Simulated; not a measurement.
# Eu2Ir2In8, PBE: a self-consistent calculation at fixed positions

Program: an electronic-structure code (development build), plane waves with its own PAW datasets. The cell is strained, with displaced atoms. It was generated, and needn't be a real material.

## Input

Lengths are in Å, energies in eV and positions fractional. Keys for the starting density, mixing and convergence are left out.

```yaml
crystal:
  lattice:
    - [4.647752, -0.071086, -0.030147]
    - [2.456787, -8.68555, 0.007637]
    - [0.048278, 0.019451, -7.211563]
  atoms:
    - { symbol: Eu, position: [0.382976, 0.252069, 0.746014] }
    - { symbol: Eu, position: [0.61339, 0.748079, 0.249994] }
    - { symbol: Ir, position: [0.718521, 0.560383, 0.778944] }
    - { symbol: Ir, position: [0.276237, 0.425245, 0.262075] }
    - { symbol: In, position: [0.174295, 0.62501, 0.929053] }
    - { symbol: In, position: [0.814765, 0.385246, 0.467153] }
    - { symbol: In, position: [0.80163, 0.375546, 0.038495] }
    - { symbol: In, position: [0.151341, 0.629542, 0.544376] }
    - { symbol: In, position: [0.580606, 0.862265, 0.756751] }
    - { symbol: In, position: [0.448765, 0.130689, 0.24546] }
    - { symbol: In, position: [0.996962, 0.00351, 0.997074] }
    - { symbol: In, position: [0.028066, 0.999044, 0.499774] }
kpoints:
  mp_grid: { grid: [4, 2, 3], shift: [0.0, 0.0, 0.0] }
magnetization:
  spin_polarized: false
scf:
  occupations: { method: fermi_dirac }
  lower_state_search: "off"
hamiltonian:
  pseudopotentials: { kind: paw }
  xc: pbe
basis:
  ecutwfc: 420
```

## Result

- Free energy: -86176.7209 eV per cell, -7181.3934 eV per atom (its zero depends on the PAW datasets)
- Energy extrapolated to zero smearing: -86175.7766 eV per cell
- Valence electrons: 172
- k-points at the start of the run: 14
- Spin: not polarised

Electrons near each atom are the smooth valence density's integral over a sphere (radii in Å: Eu 1.40, Ir 1.40, In 1.40). The spheres may overlap, only waves up to 11 Å⁻¹ are summed, and the values aren't ionic charges.

| Atom | Electrons |
|---|---|
| Eu 1 | 14.70 |
| Eu 2 | 14.68 |
| Ir 3 | 16.16 |
| Ir 4 | 15.97 |
| In 5 | 11.66 |
| In 6 | 11.59 |
| In 7 | 11.65 |
| In 8 | 11.59 |
| In 9 | 11.51 |
| In 10 | 11.54 |
| In 11 | 11.41 |
| In 12 | 11.40 |

Long-wave Fourier components of the smooth valence density, as its integral over the cell times exp(-iG·r), in electrons:

| h k l | d, Å | Re | Im |
|---|---|---|---|
| 0 1 0 | 8.647 | -23.7 | -0.33 |
| 0 0 1 | 7.211 | 1.30 | 3.01 |
| 0 1 -1 | 5.553 | 8.67 | 2.97 |
| 0 1 1 | 5.523 | -9.09 | -1.80 |
| 1 1 0 | 4.522 | -8.89 | -0.18 |
| 1 0 0 | 4.453 | -4.77 | 1.43 |
| 0 2 0 | 4.323 | 10.4 | 1.13 |
| 1 1 1 | 3.851 | 5.19 | -0.94 |
| 1 0 1 | 3.813 | -9.05 | 7.61 |
| 1 1 -1 | 3.811 | -2.04 | -3.09 |
| 1 0 -1 | 3.765 | 3.97 | 2.71 |
| 0 2 -1 | 3.717 | -9.05 | -2.65 |
| 0 2 1 | 3.699 | 10.4 | -1.62 |
| 1 2 0 | 3.673 | 12.8 | -1.03 |

This state isn't known to be the ground state.
